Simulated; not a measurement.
# Ru2Os6, RPBE: a self-consistent calculation at fixed positions

Program: an electronic-structure code (development build), plane waves with its own PAW datasets. The cell is a known structure type with other elements put in, then strained and with its atoms displaced. It was generated, and needn't be a real material.

## Input

Lengths are in Å, energies in eV and positions fractional. Keys for the starting density, mixing and convergence are left out.

```yaml
crystal:
  lattice:
    - [-0.000225, 3.665374, -5.6e-05]
    - [3.665312, -0.000225, -6.5e-05]
    - [1.832677, 1.832689, -7.562292]
  atoms:
    - { symbol: Ru, position: [0.139741, 0.132292, 0.746818] }
    - { symbol: Ru, position: [0.855874, 0.874843, 0.245898] }
    - { symbol: Os, position: [0.43859, 0.011254, 0.99835] }
    - { symbol: Os, position: [0.906237, 0.528203, 0.984208] }
    - { symbol: Os, position: [0.739385, 0.212484, 0.497998] }
    - { symbol: Os, position: [0.230497, 0.723034, 0.48718] }
    - { symbol: Os, position: [0.646833, 0.641324, 0.734992] }
    - { symbol: Os, position: [0.324469, 0.316611, 0.284642] }
kpoints:
  mp_grid: { grid: [5, 5, 3], shift: [0.5, 0.5, 0.5] }
magnetization:
  spin_polarized: false
scf:
  occupations: { method: fermi_dirac }
  lower_state_search: "off"
hamiltonian:
  pseudopotentials: { kind: paw }
  xc: rpbe
basis:
  ecutwfc: 420
```

## Result

- Free energy: -80152.2903 eV per cell, -10019.0363 eV per atom (its zero depends on the PAW datasets)
- Energy extrapolated to zero smearing: -80152.1868 eV per cell
- Valence electrons: 128
- k-points at the start of the run: 38
- Spin: not polarised

Electrons near each atom are the smooth valence density's integral over a sphere (radii in Å: Ru 1.40, Os 1.40). The spheres may overlap, only waves up to 11 Å⁻¹ are summed, and the values aren't ionic charges.

| Atom | Electrons |
|---|---|
| Ru 1 | 15.99 |
| Ru 2 | 15.97 |
| Os 3 | 15.44 |
| Os 4 | 15.51 |
| Os 5 | 15.86 |
| Os 6 | 15.87 |
| Os 7 | 15.67 |
| Os 8 | 15.80 |

Long-wave Fourier components of the smooth valence density, as its integral over the cell times exp(-iG·r), in electrons:

| h k l | d, Å | Re | Im |
|---|---|---|---|
| 0 0 1 | 7.562 | -4.43 | 0.52 |
| 0 0 2 | 3.781 | -0.04 | 6.04 |
| 1 0 1 | 3.562 | -1.63 | 2.66 |
| 1 0 0 | 3.562 | 2.36 | 1.16 |
| 0 1 1 | 3.562 | 0.04 | -0.95 |
| 0 1 0 | 3.562 | 5.18 | -0.54 |
| 1 0 2 | 2.965 | 1.60 | 1.99 |
| 0 1 2 | 2.965 | -0.08 | -1.01 |
| 1 0 -1 | 2.965 | 1.16 | 3.59 |
| 0 1 -1 | 2.965 | 1.61 | 5.39 |
| 1 -1 0 | 2.592 | 4.25 | -7.14 |
| 1 1 1 | 2.592 | 2.53 | -8.87 |
| 0 0 3 | 2.521 | 6.35 | -0.94 |
| 1 -1 -1 | 2.452 | -1.28 | -9.75 |

This state isn't known to be the ground state.
